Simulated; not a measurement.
# NaBeH3, PBE: a self-consistent calculation at fixed positions

Program: an electronic-structure code (development build), plane waves with its own PAW datasets. The cell is a slab in vacuum. It was generated, and needn't be a real material.

## Input

Lengths are in Å, energies in eV and positions fractional. Keys for the starting density, mixing and convergence are left out.

```yaml
crystal:
  lattice:
    - [3.172798, 0.0, 0.0]
    - [0.002718, 4.518456, 0.0]
    - [0.0, 0.0, 12.006905]
  atoms:
    - { symbol: Na, position: [0.493922, 0.369188, 0.047902] }
    - { symbol: Be, position: [0.996528, 0.871432, 0.052367] }
    - { symbol: H, position: [0.007933, 0.622055, 0.137063] }
    - { symbol: H, position: [0.510589, 0.867943, 0.048346] }
    - { symbol: H, position: [0.004855, 0.122235, 0.143367] }
kpoints:
  mp_grid: { grid: [6, 4, 1], shift: [0.0, 0.0, 0.0] }
magnetization:
  spin_polarized: false
scf:
  occupations: { method: fermi_dirac }
  lower_state_search: "off"
hamiltonian:
  pseudopotentials: { kind: paw }
  xc: pbe
basis:
  ecutwfc: 420
```

## Result

- Free energy: -1625.3794 eV per cell, -325.0759 eV per atom (its zero depends on the PAW datasets)
- Energy extrapolated to zero smearing: -1625.3792 eV per cell
- Valence electrons: 14
- k-points at the start of the run: 14
- Spin: not polarised

Electrons near each atom are the smooth valence density's integral over a sphere (radii in Å: Na 1.40, Be 1.31, H 0.66). The spheres may overlap, only waves up to 11 Å⁻¹ are summed, and the values aren't ionic charges.

| Atom | Electrons |
|---|---|
| Na 1 | 8.40 |
| Be 2 | 2.10 |
| H 3 | 0.65 |
| H 4 | 0.66 |
| H 5 | 0.63 |

Long-wave Fourier components of the smooth valence density, as its integral over the cell times exp(-iG·r), in electrons:

| h k l | d, Å | Re | Im |
|---|---|---|---|
| 0 0 1 | 12.007 | 12.2 | -5.17 |
| 0 0 2 | 6.003 | 8.16 | -8.06 |
| 0 1 0 | 4.519 | -3.75 | -4.05 |
| 0 1 1 | 4.229 | -4.82 | -2.78 |
| 0 1 -1 | 4.229 | -2.42 | -4.95 |
| 0 0 3 | 4.002 | 4.07 | -8.30 |
| 0 1 2 | 3.610 | -5.45 | -1.20 |
| 0 1 -2 | 3.610 | -0.91 | -5.45 |
| 1 0 0 | 3.173 | -5.41 | -0.24 |
| 1 0 1 | 3.067 | -5.75 | 0.57 |
| 1 0 -1 | 3.067 | -5.53 | -1.00 |
| 0 0 4 | 3.002 | 1.34 | -7.16 |
| 0 1 3 | 2.996 | -5.47 | 0.48 |
| 0 1 -3 | 2.996 | 0.71 | -5.47 |

This state isn't known to be the ground state.
